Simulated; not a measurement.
# CaCd2Tl2, r2SCAN: a self-consistent calculation at fixed positions

Program: an electronic-structure code (development build), plane waves with its own PAW datasets. The cell is a known structure type with other elements put in, then strained and with its atoms displaced. It was generated, and needn't be a real material.

## Input

Lengths are in Å, energies in eV and positions fractional. Keys for the starting density, mixing and convergence are left out.

```yaml
crystal:
  lattice:
    - [4.763234, 0.018029, 0.016098]
    - [-2.366003, 4.221038, 0.012715]
    - [0.026185, 0.039, 7.908346]
  atoms:
    - { symbol: Ca, position: [0.956691, 0.944306, 0.01554] }
    - { symbol: Cd, position: [0.335965, 0.630407, 0.616558] }
    - { symbol: Cd, position: [0.676593, 0.282423, 0.378081] }
    - { symbol: Tl, position: [0.315416, 0.749132, 0.221872] }
    - { symbol: Tl, position: [0.657475, 0.293512, 0.773372] }
kpoints:
  mp_grid: { grid: [4, 4, 3], shift: [0.5, 0.0, 0.5] }
magnetization:
  spin_polarized: false
scf:
  occupations: { method: methfessel_paxton, width: 0.1078 }
  lower_state_search: "off"
hamiltonian:
  pseudopotentials: { kind: paw }
  xc: r2scan
basis:
  ecutwfc: 500
```

## Result

- Free energy: -41274.7470 eV per cell, -8254.9494 eV per atom (its zero depends on the PAW datasets)
- Energy extrapolated to zero smearing: -41274.7470 eV per cell
- Valence electrons: 76
- k-points at the start of the run: 24
- Spin: not polarised

Electrons near each atom are the smooth valence density's integral over a sphere (radii in Å: Ca 1.40, Cd 1.40, Tl 1.40). The spheres may overlap, only waves up to 11 Å⁻¹ are summed, and the values aren't ionic charges.

| Atom | Electrons |
|---|---|
| Ca 1 | 8.35 |
| Cd 2 | 18.64 |
| Cd 3 | 18.71 |
| Tl 4 | 11.41 |
| Tl 5 | 11.31 |

Long-wave Fourier components of the smooth valence density, as its integral over the cell times exp(-iG·r), in electrons:

| h k l | d, Å | Re | Im |
|---|---|---|---|
| 0 0 1 | 7.908 | -14.8 | -1.28 |
| 0 1 0 | 4.230 | -10.2 | -1.24 |
| 1 0 0 | 4.164 | -17.4 | 1.74 |
| 1 -1 0 | 4.137 | -24.4 | 1.78 |
| 0 0 2 | 3.954 | -7.85 | -1.76 |
| 0 1 1 | 3.745 | 14.4 | -2.67 |
| 0 1 -1 | 3.715 | 16.8 | 12.6 |
| 1 0 1 | 3.700 | 19.3 | -1.14 |
| 1 0 -1 | 3.668 | 11.6 | 3.69 |
| 1 -1 1 | 3.667 | 9.00 | 2.09 |
| 1 -1 -1 | 3.664 | 22.5 | -11.8 |
| 0 1 2 | 2.903 | 32.7 | 7.05 |
| 1 0 2 | 2.882 | -16.2 | 0.74 |
| 0 1 -2 | 2.874 | -21.1 | -2.51 |

This state isn't known to be the ground state.
